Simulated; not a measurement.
# Eu2Cl2O4H4, r2SCAN: a self-consistent calculation at fixed positions

Program: an electronic-structure code (development build), plane waves with its own PAW datasets. The cell is disordered. It was generated, and needn't be a real material.

## Input

Lengths are in Å, energies in eV and positions fractional. Keys for the starting density, mixing and convergence are left out.

```yaml
crystal:
  lattice:
    - [5.810244, -0.835779, 2.024631]
    - [0.301794, 5.774268, -0.779616]
    - [0.229295, -0.546051, 4.803509]
  atoms:
    - { symbol: Eu, position: [0.627973, 0.192588, 0.375543] }
    - { symbol: Eu, position: [0.225023, 0.4486, 0.147311] }
    - { symbol: Cl, position: [0.942144, 0.152009, 0.709701] }
    - { symbol: Cl, position: [0.214166, 0.921341, 0.749019] }
    - { symbol: O, position: [0.21433, 0.0005, 0.305479] }
    - { symbol: O, position: [0.520823, 0.9637, 0.857219] }
    - { symbol: O, position: [0.988592, 0.828423, 0.163906] }
    - { symbol: O, position: [0.634277, 0.719023, 0.090729] }
    - { symbol: H, position: [0.779709, 0.752387, 0.456736] }
    - { symbol: H, position: [0.768, 0.839807, 0.754526] }
    - { symbol: H, position: [0.032561, 0.821708, 0.505642] }
    - { symbol: H, position: [0.56778, 0.683625, 0.787554] }
kpoints:
  mp_grid: { grid: [3, 3, 4], shift: [0.5, 0.0, 0.0] }
magnetization:
  spin_polarized: false
scf:
  occupations: { method: fermi_dirac }
  lower_state_search: standard
hamiltonian:
  pseudopotentials: { kind: paw }
  xc: r2scan
basis:
  ecutwfc: 500
```

## Result

- Free energy: -22036.6427 eV per cell, -1836.3869 eV per atom (its zero depends on the PAW datasets)
- Energy extrapolated to zero smearing: -22036.4375 eV per cell
- Valence electrons: 76
- k-points at the start of the run: 19
- Spin: not polarised

Electrons near each atom are the smooth valence density's integral over a sphere (radii in Å: Eu 1.40, Cl 1.28, O 0.95, H 0.66). The spheres may overlap, only waves up to 11 Å⁻¹ are summed, and the values aren't ionic charges.

| Atom | Electrons |
|---|---|
| Eu 1 | 14.59 |
| Eu 2 | 14.60 |
| Cl 3 | 6.36 |
| Cl 4 | 6.28 |
| O 5 | 5.48 |
| O 6 | 5.48 |
| O 7 | 5.41 |
| O 8 | 5.41 |
| H 9 | 0.50 |
| H 10 | 0.48 |
| H 11 | 0.51 |
| H 12 | 0.49 |

Long-wave Fourier components of the smooth valence density, as its integral over the cell times exp(-iG·r), in electrons:

| h k l | d, Å | Re | Im |
|---|---|---|---|
| 1 0 0 | 5.731 | -3.05 | -5.41 |
| 0 1 0 | 5.657 | 13.2 | -4.55 |
| 0 0 1 | 4.371 | 4.82 | -15.5 |
| 1 0 1 | 4.320 | -3.02 | -6.81 |
| 1 -1 0 | 4.109 | -3.63 | 2.25 |
| 1 1 0 | 3.948 | 0.63 | 10.2 |
| 1 -1 1 | 3.911 | 6.54 | 10.0 |
| 0 1 -1 | 3.875 | -4.47 | 2.23 |
| 0 1 1 | 3.153 | -11.4 | 19.3 |
| 1 1 1 | 3.096 | 5.12 | 0.26 |
| 1 0 -1 | 2.988 | 4.53 | -7.01 |
| 2 0 1 | 2.940 | -12.0 | 11.4 |
| 2 0 0 | 2.865 | -5.80 | -18.2 |
| 0 2 0 | 2.828 | 1.20 | 3.03 |

This state isn't known to be the ground state.
